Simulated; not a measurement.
# AgSeTa, a composed functional: a self-consistent calculation at fixed positions

Program: an electronic-structure code (development build), plane waves with its own PAW datasets. The system is an isolated atom, molecule or cluster in a periodic box.

## Input

Lengths are in Å, energies in eV and positions fractional. Keys for the starting density, mixing and convergence are left out.

```yaml
crystal:
  lattice:
    - [11.280242, 0.0, 0.0]
    - [0.0, 11.603794, 0.0]
    - [0.0, 0.0, 11.222996]
  atoms:
    - { symbol: Ag, position: [0.581251258, 0.484433806, 0.579115306] }
    - { symbol: Se, position: [0.43083826, 0.592927345, 0.489880628] }
    - { symbol: Ta, position: [0.418748742, 0.407072655, 0.420884694] }
kpoints:
  mp_grid: { grid: [1, 1, 1], shift: [0.0, 0.0, 0.0] }
magnetization:
  spin_polarized: false
scf:
  occupations: { method: gaussian, width: 0.0123 }
  lower_state_search: "off"
hamiltonian:
  pseudopotentials: { kind: paw }
  xc: { exchange: rpbe, correlation: pbe }
basis:
  ecutwfc: 420
```

## Result

- Free energy: -23012.0550 eV per cell, -7670.6850 eV per atom (its zero depends on the PAW datasets)
- Energy extrapolated to zero smearing: -23012.0550 eV per cell
- Valence electrons: 48
- k-points at the start of the run: 1
- Spin: not polarised

Electrons near each atom are the smooth valence density's integral over a sphere (radii in Å: Ag 1.40, Se 1.40, Ta 1.40). The spheres may overlap, only waves up to 11 Å⁻¹ are summed, and the values aren't ionic charges.

| Atom | Electrons |
|---|---|
| Ag 1 | 18.08 |
| Se 2 | 15.23 |
| Ta 3 | 10.98 |

Long-wave Fourier components of the smooth valence density, as its integral over the cell times exp(-iG·r), in electrons:

| h k l | d, Å | Re | Im |
|---|---|---|---|
| 0 1 0 | 11.604 | -41.5 | 0.06 |
| 1 0 0 | 11.280 | -40.7 | -3.55 |
| 0 0 1 | 11.223 | -42.3 | 1.96 |
| 1 1 0 | 8.088 | 36.7 | 0.91 |
| 1 -1 0 | 8.088 | 34.0 | 1.93 |
| 0 1 1 | 8.067 | 35.1 | -4.15 |
| 0 1 -1 | 8.067 | 38.1 | 1.80 |
| 1 0 1 | 7.956 | 29.0 | 1.93 |
| 1 0 -1 | 7.956 | 43.1 | 5.38 |
| 1 1 1 | 6.562 | -25.2 | 3.76 |
| 1 1 -1 | 6.562 | -40.4 | -4.39 |
| 1 -1 1 | 6.562 | -24.5 | -2.06 |
| 1 -1 -1 | 6.562 | -34.7 | -4.21 |
| 0 2 0 | 5.802 | 26.3 | -0.18 |

This state isn't known to be the ground state.
